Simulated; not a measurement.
# Ir6Ge5B2, r2SCAN: a self-consistent calculation at fixed positions

Program: an electronic-structure code (development build), plane waves with its own PAW datasets. The cell is a slab in vacuum. It was generated, and needn't be a real material.

## Input

Lengths are in Å, energies in eV and positions fractional. Keys for the starting density, mixing and convergence are left out.

```yaml
crystal:
  lattice:
    - [6.027442, 0.0, 0.0]
    - [-3.080354, 5.023967, 0.0]
    - [0.0, 0.0, 18.168883]
  atoms:
    - { symbol: Ir, position: [0.262477, 0.001917, 0.041757] }
    - { symbol: Ir, position: [0.697752, 0.685084, 0.181379] }
    - { symbol: Ir, position: [0.024819, 0.271135, 0.029201] }
    - { symbol: Ir, position: [0.225745, 0.935896, 0.176574] }
    - { symbol: Ir, position: [0.766676, 0.715652, 0.040254] }
    - { symbol: Ir, position: [0.935519, 0.202138, 0.175963] }
    - { symbol: Ge, position: [0.318112, 0.633099, 0.110315] }
    - { symbol: Ge, position: [0.655963, 0.318026, 0.112897] }
    - { symbol: Ge, position: [0.976974, 0.56435, 0.255984] }
    - { symbol: Ge, position: [0.587825, 0.958462, 0.246091] }
    - { symbol: Ge, position: [0.396209, 0.388089, 0.255084] }
    - { symbol: B, position: [0.942857, 0.91076, 0.257571] }
    - { symbol: B, position: [0.003139, 0.006402, 0.112623] }
kpoints:
  mp_grid: { grid: [4, 4, 1], shift: [0.0, 0.0, 0.0] }
magnetization:
  spin_polarized: false
scf:
  occupations: { method: fermi_dirac }
  lower_state_search: "off"
hamiltonian:
  pseudopotentials: { kind: paw }
  xc: r2scan
basis:
  ecutwfc: 500
```

## Result

- Free energy: -93507.6101 eV per cell, -7192.8931 eV per atom (its zero depends on the PAW datasets)
- Energy extrapolated to zero smearing: -93507.4398 eV per cell
- Valence electrons: 178
- k-points at the start of the run: 10
- Spin: not polarised

Electrons near each atom are the smooth valence density's integral over a sphere (radii in Å: Ir 1.40, Ge 1.40, B 1.15). The spheres may overlap, only waves up to 11 Å⁻¹ are summed, and the values aren't ionic charges.

| Atom | Electrons |
|---|---|
| Ir 1 | 16.22 |
| Ir 2 | 17.08 |
| Ir 3 | 15.94 |
| Ir 4 | 16.74 |
| Ir 5 | 16.11 |
| Ir 6 | 16.91 |
| Ge 7 | 13.32 |
| Ge 8 | 13.51 |
| Ge 9 | 13.29 |
| Ge 10 | 13.57 |
| Ge 11 | 13.18 |
| B 12 | 3.08 |
| B 13 | 4.33 |

Long-wave Fourier components of the smooth valence density, as its integral over the cell times exp(-iG·r), in electrons:

| h k l | d, Å | Re | Im |
|---|---|---|---|
| 0 0 1 | 18.169 | 93.3 | -121 |
| 0 0 2 | 9.084 | -24.5 | -86.5 |
| 0 0 3 | 6.056 | -21.5 | -3.02 |
| 1 -1 0 | 5.199 | 8.69 | -2.93 |
| 1 0 0 | 5.138 | 9.52 | 3.24 |
| 0 1 0 | 5.024 | 3.08 | 3.71 |
| 1 -1 1 | 4.998 | 7.69 | -4.31 |
| 1 -1 -1 | 4.998 | 9.83 | -1.59 |
| 1 0 1 | 4.944 | 15.8 | -0.87 |
| 1 0 -1 | 4.944 | 5.87 | -0.81 |
| 0 1 1 | 4.842 | 11.6 | 0.82 |
| 0 1 -1 | 4.842 | 1.40 | -1.14 |
| 0 0 4 | 4.542 | 26.5 | -4.04 |
| 1 -1 2 | 4.512 | 4.91 | -6.09 |

This state isn't known to be the ground state.
